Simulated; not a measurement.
# HoCo5, PBE: a self-consistent calculation at fixed positions

Program: an electronic-structure code (development build), plane waves with its own PAW datasets. The cell is a known structure type with other elements put in, at an estimated volume. It was generated, and needn't be a real material.

## Input

Lengths are in Å, energies in eV and positions fractional. Keys for the starting density, mixing and convergence are left out.

```yaml
crystal:
  lattice:
    - [4.917753, 0.0, 0.0]
    - [-2.458877, 4.258903, 0.0]
    - [0.0, 0.0, 4.007357]
  atoms:
    - { symbol: Ho, position: [0.0, 0.0, 0.0] }
    - { symbol: Co, position: [0.3333, 0.6667, 0.0] }
    - { symbol: Co, position: [0.6666, 0.3333, 0.0] }
    - { symbol: Co, position: [0.5, 0.0, 0.5] }
    - { symbol: Co, position: [0.5, 0.5, 0.5] }
    - { symbol: Co, position: [0.0, 0.5, 0.5] }
kpoints:
  mp_grid: { grid: [4, 4, 5], shift: [0.0, 0.0, 0.5] }
magnetization:
  spin_polarized: false
scf:
  occupations: { method: fermi_dirac }
  lower_state_search: "off"
hamiltonian:
  pseudopotentials: { kind: paw }
  xc: pbe
basis:
  ecutwfc: 420
```

## Result

- Free energy: -36947.3266 eV per cell, -6157.8878 eV per atom (its zero depends on the PAW datasets)
- Energy extrapolated to zero smearing: -36946.7990 eV per cell
- Valence electrons: 106
- k-points at the start of the run: 21
- Spin: not polarised

Electrons near each atom are the smooth valence density's integral over a sphere (radii in Å: Ho 1.40, Co 1.39). The spheres may overlap, only waves up to 11 Å⁻¹ are summed, and the values aren't ionic charges.

| Atom | Electrons |
|---|---|
| Ho 1 | 19.01 |
| Co 2 | 16.88 |
| Co 3 | 16.88 |
| Co 4 | 16.89 |
| Co 5 | 16.89 |
| Co 6 | 16.89 |

Long-wave Fourier components of the smooth valence density, as its integral over the cell times exp(-iG·r), in electrons:

| h k l | d, Å | Re | Im |
|---|---|---|---|
| 0 1 0 | 4.259 | -12.5 | 0.00 |
| 1 0 0 | 4.259 | -12.5 | 0.00 |
| 1 -1 0 | 4.259 | -12.5 | 0.00 |
| 0 0 1 | 4.007 | 1.83 | 0.00 |
| 0 1 1 | 2.918 | 13.3 | 0.00 |
| 0 1 -1 | 2.918 | 13.3 | 0.00 |
| 1 0 1 | 2.918 | 13.3 | 0.00 |
| 1 0 -1 | 2.918 | 13.3 | 0.00 |
| 1 -1 1 | 2.918 | 13.3 | 0.00 |
| 1 -1 -1 | 2.918 | 13.3 | 0.00 |
| 1 1 0 | 2.459 | 22.7 | 0.01 |
| 1 -2 0 | 2.459 | 22.7 | 0.01 |
| 2 -1 0 | 2.459 | 22.7 | 0.01 |
| 0 2 0 | 2.130 | 30.1 | 0.00 |

This state isn't known to be the ground state.
